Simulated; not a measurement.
# KTbS2, r2SCAN with spin-orbit coupling: a self-consistent calculation at fixed positions

Program: an electronic-structure code (development build), plane waves with its own PAW datasets. The cell matches entry 2020011 of the Crystallography Open Database, at 1.010 times its volume per atom.

## Input

Lengths are in Å, energies in eV and positions fractional. Keys for the starting density, mixing and convergence are left out.

```yaml
crystal:
  lattice:
    - [4.065902, 0.0, 0.0]
    - [-2.032951, 3.52118, 0.0]
    - [-2.032951, 1.173727, 7.319486]
  atoms:
    - { symbol: K, position: [0.0, 0.0, 0.0] }
    - { symbol: Tb, position: [0.5, 0.5, 0.5], spin: 6, spin_axis: [1.0, 0.0, 0.0] }
    - { symbol: S, position: [0.23463, 0.76537, 0.70389] }
    - { symbol: S, position: [0.76537, 0.23463, 0.29611] }
kpoints:
  mp_grid: { grid: [5, 5, 3], shift: [0.0, 0.0, 0.0] }
magnetization:
  noncollinear: true
  spin_orbit: true
scf:
  occupations: { method: fermi_dirac }
hamiltonian:
  pseudopotentials: { kind: paw_fr }
  xc: r2scan
basis:
  ecutwfc: 500
```

## Result

- Free energy: -13299.0542 eV per cell, -3324.7635 eV per atom (its zero depends on the PAW datasets)
- Energy extrapolated to zero smearing: -13299.0523 eV per cell
- Valence electrons: 40
- k-points at the start of the run: 38
- Spin: spinor wavefunctions
- Total spin moment of the cell: about (6.0, 0.0, 0.0) μB

Electrons near each atom are the smooth valence density's integral over a sphere (radii in Å: K 1.40, Tb 1.40, S 1.32). The spheres may overlap, only waves up to 11 Å⁻¹ are summed, and the values aren't ionic charges. The spin moments are the program's own, under a smooth weight round each atom that overlaps its neighbours', so an atom can show some of a neighbour's spin and they needn't add up to the total.

| Atom | Electrons | Spin moment (x, y, z), μB |
|---|---|---|
| K 1 | 7.85 | 0.00, 0.00, 0.00 |
| Tb 2 | 16.63 | 5.72, 0.00, 0.00 |
| S 3 | 5.41 | 0.00, 0.00, 0.00 |
| S 4 | 5.41 | 0.00, 0.00, 0.00 |

Long-wave Fourier components of the smooth valence density, as its integral over the cell times exp(-iG·r), in electrons:

| h k l | d, Å | Re | Im |
|---|---|---|---|
| 0 0 1 | 7.319 | -12.2 | 0.00 |
| 0 0 2 | 3.660 | 13.0 | 0.00 |
| 0 1 0 | 3.477 | -6.31 | 0.00 |
| 1 0 0 | 3.477 | -6.31 | 0.00 |
| 1 -1 -1 | 3.477 | -6.31 | 0.00 |
| 0 1 1 | 3.353 | 11.6 | 0.00 |
| 1 0 -1 | 3.353 | 11.6 | 0.00 |
| 1 -1 0 | 3.353 | 11.6 | 0.00 |
| 0 1 -1 | 2.964 | 21.3 | 0.00 |
| 1 0 1 | 2.964 | 21.3 | 0.00 |
| 1 -1 -2 | 2.964 | 21.3 | 0.00 |
| 0 1 2 | 2.747 | -3.94 | 0.00 |
| 1 0 -2 | 2.747 | -3.95 | 0.00 |
| 1 -1 1 | 2.747 | -3.95 | 0.00 |

This state isn't known to be the ground state. An open f shell has many self-consistent states, and a run often ends in a higher one.
